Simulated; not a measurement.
# TeClCu3S3Be, PBE: a self-consistent calculation at fixed positions

Program: an electronic-structure code (development build), plane waves with its own PAW datasets. The cell is a crystal's, with a point defect. It was generated, and needn't be a real material.

## Input

Lengths are in Å, energies in eV and positions fractional. Keys for the starting density, mixing and convergence are left out.

```yaml
crystal:
  lattice:
    - [3.68586, 2.159507, 3.568688]
    - [-3.66484, 2.143338, 3.556285]
    - [-0.003492, -4.358114, 3.596356]
  atoms:
    - { symbol: Te, position: [0.272137, 0.252935, 0.229391] }
    - { symbol: Cl, position: [0.577122, 0.554057, 0.596768] }
    - { symbol: Cu, position: [0.762878, 0.174056, 0.765276] }
    - { symbol: Cu, position: [0.74938, 0.782127, 0.200278] }
    - { symbol: Cu, position: [0.178383, 0.799352, 0.735842] }
    - { symbol: S, position: [0.976554, 0.450822, 0.962897] }
    - { symbol: S, position: [0.985012, 0.007121, 0.416682] }
    - { symbol: S, position: [0.45128, 0.992888, 0.944093] }
    - { symbol: Be, position: [0.12868, 0.380964, 0.638158] }
kpoints:
  mp_grid: { grid: [4, 4, 3], shift: [0.0, 0.5, 0.0] }
magnetization:
  spin_polarized: false
scf:
  occupations: { method: fermi_dirac }
  lower_state_search: "off"
hamiltonian:
  pseudopotentials: { kind: paw }
  xc: pbe
basis:
  ecutwfc: 420
```

## Result

- Free energy: -30732.7307 eV per cell, -3414.7479 eV per atom (its zero depends on the PAW datasets)
- Energy extrapolated to zero smearing: -30732.6660 eV per cell
- Valence electrons: 100
- k-points at the start of the run: 24
- Spin: not polarised

Electrons near each atom are the smooth valence density's integral over a sphere (radii in Å: Te 1.40, Cl 1.28, Cu 1.40, S 1.32, Be 1.31). The spheres may overlap, only waves up to 11 Å⁻¹ are summed, and the values aren't ionic charges.

| Atom | Electrons |
|---|---|
| Te 1 | 14.28 |
| Cl 2 | 6.22 |
| Cu 3 | 18.64 |
| Cu 4 | 18.28 |
| Cu 5 | 18.43 |
| S 6 | 5.49 |
| S 7 | 5.45 |
| S 8 | 5.52 |
| Be 9 | 1.91 |

Long-wave Fourier components of the smooth valence density, as its integral over the cell times exp(-iG·r), in electrons:

| h k l | d, Å | Re | Im |
|---|---|---|---|
| 0 0 1 | 5.590 | 6.49 | 9.57 |
| 1 0 0 | 5.498 | 7.67 | 7.38 |
| 0 1 0 | 5.469 | 15.0 | 4.53 |
| 1 0 1 | 4.123 | 1.47 | 9.95 |
| 0 1 1 | 4.117 | 4.58 | 3.88 |
| 1 1 0 | 4.117 | 2.85 | 7.29 |
| 1 0 -1 | 3.744 | -3.13 | -1.59 |
| 0 1 -1 | 3.730 | -0.39 | -5.97 |
| 1 -1 0 | 3.675 | 2.41 | -0.27 |
| 1 1 1 | 3.574 | -17.6 | 53.7 |
| 1 1 -1 | 3.105 | -13.4 | -48.0 |
| 1 -1 -1 | 3.074 | -9.21 | 48.8 |
| 1 -1 1 | 3.068 | -0.58 | -44.9 |
| 0 0 2 | 2.795 | -41.5 | -9.02 |

This state isn't known to be the ground state.
